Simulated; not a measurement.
# P4Pd4Sr2, PBE: a self-consistent calculation at fixed positions

Program: an electronic-structure code (development build), plane waves with its own PAW datasets. The cell is strained, with displaced atoms. It was generated, and needn't be a real material.

## Input

Lengths are in Å, energies in eV and positions fractional. Keys for the starting density, mixing and convergence are left out.

```yaml
crystal:
  lattice:
    - [-2.052458, 6.250054, 4.813501]
    - [4.1552, 0.013003, 0.004919]
    - [2.078465, 2.068912, -4.78325]
  atoms:
    - { symbol: P, position: [0.18946, 0.380685, 0.419919] }
    - { symbol: P, position: [0.698415, 0.381985, 0.938139] }
    - { symbol: P, position: [0.309019, 0.630351, 0.07623] }
    - { symbol: P, position: [0.807867, 0.615339, 0.566623] }
    - { symbol: Pd, position: [0.375835, 0.241295, 0.882074] }
    - { symbol: Pd, position: [0.878302, 0.254242, 0.376996] }
    - { symbol: Pd, position: [0.128759, 0.756686, 0.627016] }
    - { symbol: Pd, position: [0.630035, 0.742619, 0.131431] }
    - { symbol: Sr, position: [0.995638, 0.990983, 0.996748] }
    - { symbol: Sr, position: [0.504203, 0.994312, 0.511539] }
kpoints:
  mp_grid: { grid: [3, 5, 4], shift: [0.5, 0.0, 0.5] }
magnetization:
  spin_polarized: false
scf:
  occupations: { method: gaussian, width: 0.0534 }
  lower_state_search: "off"
hamiltonian:
  pseudopotentials: { kind: paw }
  xc: pbe
basis:
  ecutwfc: 420
```

## Result

- Free energy: -38010.3451 eV per cell, -3801.0345 eV per atom (its zero depends on the PAW datasets)
- Energy extrapolated to zero smearing: -38010.3413 eV per cell
- Valence electrons: 112
- k-points at the start of the run: 30
- Spin: not polarised

Electrons near each atom are the smooth valence density's integral over a sphere (radii in Å: P 1.39, Pd 1.40, Sr 1.40). The spheres may overlap, only waves up to 11 Å⁻¹ are summed, and the values aren't ionic charges.

| Atom | Electrons |
|---|---|
| P 1 | 4.95 |
| P 2 | 4.95 |
| P 3 | 4.97 |
| P 4 | 4.96 |
| Pd 5 | 17.56 |
| Pd 6 | 17.65 |
| Pd 7 | 17.58 |
| Pd 8 | 17.63 |
| Sr 9 | 8.20 |
| Sr 10 | 8.19 |

Long-wave Fourier components of the smooth valence density, as its integral over the cell times exp(-iG·r), in electrons:

| h k l | d, Å | Re | Im |
|---|---|---|---|
| 1 0 0 | 7.652 | 0.48 | 0.46 |
| 0 0 1 | 5.050 | 0.14 | -0.51 |
| 1 0 -1 | 4.793 | -44.7 | -0.06 |
| 2 0 0 | 3.826 | 3.12 | 0.17 |
| 0 1 0 | 3.816 | 4.52 | 0.65 |
| 1 -1 -1 | 3.809 | 4.09 | -0.32 |
| 1 0 1 | 3.806 | 4.57 | -0.26 |
| 0 1 1 | 3.654 | -0.01 | 1.94 |
| 1 -1 0 | 3.640 | -0.05 | -1.41 |
| 2 0 -1 | 3.492 | -0.50 | 0.66 |
| 1 1 0 | 3.227 | -0.16 | -1.49 |
| 2 -1 -1 | 3.209 | -0.61 | 1.08 |
| 1 1 1 | 2.949 | -30.2 | 1.87 |
| 2 -1 0 | 2.930 | -30.1 | 1.83 |

This state isn't known to be the ground state.
